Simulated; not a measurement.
# Cu2O6Li2, r2SCAN: a self-consistent calculation at fixed positions

Program: an electronic-structure code (development build), plane waves with its own PAW datasets. The cell is a known structure type with other elements put in, at an estimated volume. It was generated, and needn't be a real material.

## Input

Lengths are in Å, energies in eV and positions fractional. Keys for the starting density, mixing and convergence are left out.

```yaml
crystal:
  lattice:
    - [5.10708825, 0.0, 0.0]
    - [-2.55354412, 4.4228769, 0.0]
    - [-2.55354412, 1.47428858, 4.58405695]
  atoms:
    - { symbol: Cu, position: [0.0, 0.0, 0.0] }
    - { symbol: Cu, position: [0.5, 0.5, 0.5] }
    - { symbol: O, position: [0.1036, 0.306, 0.1581] }
    - { symbol: O, position: [0.694, 0.6395, 0.1581] }
    - { symbol: O, position: [0.3605, 0.8964, 0.1581] }
    - { symbol: O, position: [0.194, 0.3964, 0.6581] }
    - { symbol: O, position: [0.8605, 0.806, 0.6581] }
    - { symbol: O, position: [0.6036, 0.1395, 0.6581] }
    - { symbol: Li, position: [0.225, 0.775, 0.675] }
    - { symbol: Li, position: [0.725, 0.275, 0.175] }
kpoints:
  mp_grid: { grid: [4, 4, 4], shift: [0.0, 0.0, 0.0] }
magnetization:
  spin_polarized: false
scf:
  occupations: { method: fermi_dirac }
  lower_state_search: "off"
hamiltonian:
  pseudopotentials: { kind: paw }
  xc: r2scan
basis:
  ecutwfc: 500
```

## Result

- Free energy: -17072.0197 eV per cell, -1707.2020 eV per atom (its zero depends on the PAW datasets)
- Energy extrapolated to zero smearing: -17071.8833 eV per cell
- Valence electrons: 80
- k-points at the start of the run: 13
- Spin: not polarised

Electrons near each atom are the smooth valence density's integral over a sphere (radii in Å: Cu 1.40, O 0.95, Li 1.40). The spheres may overlap, only waves up to 11 Å⁻¹ are summed, and the values aren't ionic charges.

| Atom | Electrons |
|---|---|
| Cu 1 | 19.16 |
| Cu 2 | 19.16 |
| O 3 | 5.47 |
| O 4 | 5.47 |
| O 5 | 5.47 |
| O 6 | 5.47 |
| O 7 | 5.47 |
| O 8 | 5.47 |
| Li 9 | 3.60 |
| Li 10 | 3.60 |

Long-wave Fourier components of the smooth valence density, as its integral over the cell times exp(-iG·r), in electrons:

| h k l | d, Å | Re | Im |
|---|---|---|---|
| 0 1 1 | 3.720 | 29.6 | 2.63 |
| 1 -1 0 | 3.720 | 29.6 | 2.63 |
| 1 0 -1 | 3.720 | 29.6 | -2.63 |
| 0 1 -1 | 2.714 | 26.3 | -1.31 |
| 1 0 1 | 2.714 | 26.3 | 1.31 |
| 1 -1 -2 | 2.714 | 26.3 | -1.31 |
| 1 1 0 | 2.554 | 19.0 | 0.00 |
| 1 -2 -1 | 2.554 | 19.0 | 0.00 |
| 2 -1 -1 | 2.554 | 19.0 | 0.00 |
| 0 0 2 | 2.292 | 14.5 | -21.9 |
| 1 1 -1 | 2.231 | 13.7 | -8.88 |
| 1 1 1 | 2.231 | -13.7 | -8.88 |
| 1 -2 0 | 2.231 | -13.7 | -8.88 |
| 1 -2 -2 | 2.231 | 13.7 | -8.88 |

This state isn't known to be the ground state.
